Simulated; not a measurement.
# Br2K2F8, a composed functional: a self-consistent calculation at fixed positions

Program: an electronic-structure code (development build), plane waves with its own PAW datasets. The cell is a slab in vacuum. It was generated, and needn't be a real material.

## Input

Lengths are in Å, energies in eV and positions fractional. Keys for the starting density, mixing and convergence are left out.

```yaml
crystal:
  lattice:
    - [5.865427, 0.0, 0.0]
    - [-2.52869, 6.310222, 0.0]
    - [0.0, 0.0, 21.36488555]
  atoms:
    - { symbol: Br, position: [0.213946, 0.423771, 0.58974255] }
    - { symbol: Br, position: [0.57882, 0.167123, 0.46819814] }
    - { symbol: K, position: [0.292434, 0.569848, 0.39870323] }
    - { symbol: K, position: [0.895996, 0.799119, 0.53127057] }
    - { symbol: F, position: [0.456019, 0.660204, 0.60215092] }
    - { symbol: F, position: [0.575652, 0.436842, 0.46691147] }
    - { symbol: F, position: [0.102753, 0.513102, 0.52697051] }
    - { symbol: F, position: [0.821459, 0.302545, 0.39784908] }
    - { symbol: F, position: [0.625914, 0.909877, 0.45306316] }
    - { symbol: F, position: [0.916338, 0.147956, 0.5802086] }
    - { symbol: F, position: [0.377772, 0.066278, 0.53210292] }
    - { symbol: F, position: [0.068298, 0.811129, 0.408511] }
kpoints:
  mp_grid: { grid: [4, 3, 1], shift: [0.0, 0.5, 0.0] }
magnetization:
  spin_polarized: false
scf:
  occupations: { method: cold, width: 0.0655 }
  lower_state_search: "off"
hamiltonian:
  pseudopotentials: { kind: paw }
  xc: { exchange: r2scan, correlation: pbe }
efield:
  axis: 3
  dipole_correction: true
basis:
  ecutwfc: 500
```

## Result

- Free energy: -15141.0638 eV per cell, -1261.7553 eV per atom (its zero depends on the PAW datasets)
- Energy extrapolated to zero smearing: -15141.0661 eV per cell
- Valence electrons: 88
- k-points at the start of the run: 7
- Spin: not polarised

Electrons near each atom are the smooth valence density's integral over a sphere (radii in Å: Br 1.40, K 1.40, F 0.96). The spheres may overlap, only waves up to 11 Å⁻¹ are summed, and the values aren't ionic charges.

| Atom | Electrons |
|---|---|
| Br 1 | 7.14 |
| Br 2 | 6.90 |
| K 3 | 7.84 |
| K 4 | 7.84 |
| F 5 | 6.78 |
| F 6 | 6.76 |
| F 7 | 6.76 |
| F 8 | 6.67 |
| F 9 | 6.73 |
| F 10 | 6.67 |
| F 11 | 6.79 |
| F 12 | 6.64 |

Long-wave Fourier components of the smooth valence density, as its integral over the cell times exp(-iG·r), in electrons:

| h k l | d, Å | Re | Im |
|---|---|---|---|
| 0 0 1 | 21.365 | -78.6 | -2.73 |
| 0 0 2 | 10.682 | 54.2 | 3.99 |
| 0 0 3 | 7.122 | -23.7 | -3.00 |
| 0 1 0 | 6.310 | -6.48 | 2.24 |
| 0 1 1 | 6.052 | 5.19 | -0.86 |
| 0 1 -1 | 6.052 | 3.67 | -2.62 |
| 1 0 0 | 5.444 | -0.88 | -0.89 |
| 0 1 2 | 5.433 | -0.91 | -0.99 |
| 0 1 -2 | 5.433 | 2.03 | 1.91 |
| 0 0 4 | 5.341 | -2.51 | 0.05 |
| 1 0 1 | 5.276 | 4.54 | -0.14 |
| 1 0 -1 | 5.276 | -1.75 | -0.12 |
| 1 -1 0 | 5.185 | -7.69 | 10.5 |
| 1 -1 1 | 5.039 | -0.15 | -0.46 |

This state isn't known to be the ground state.
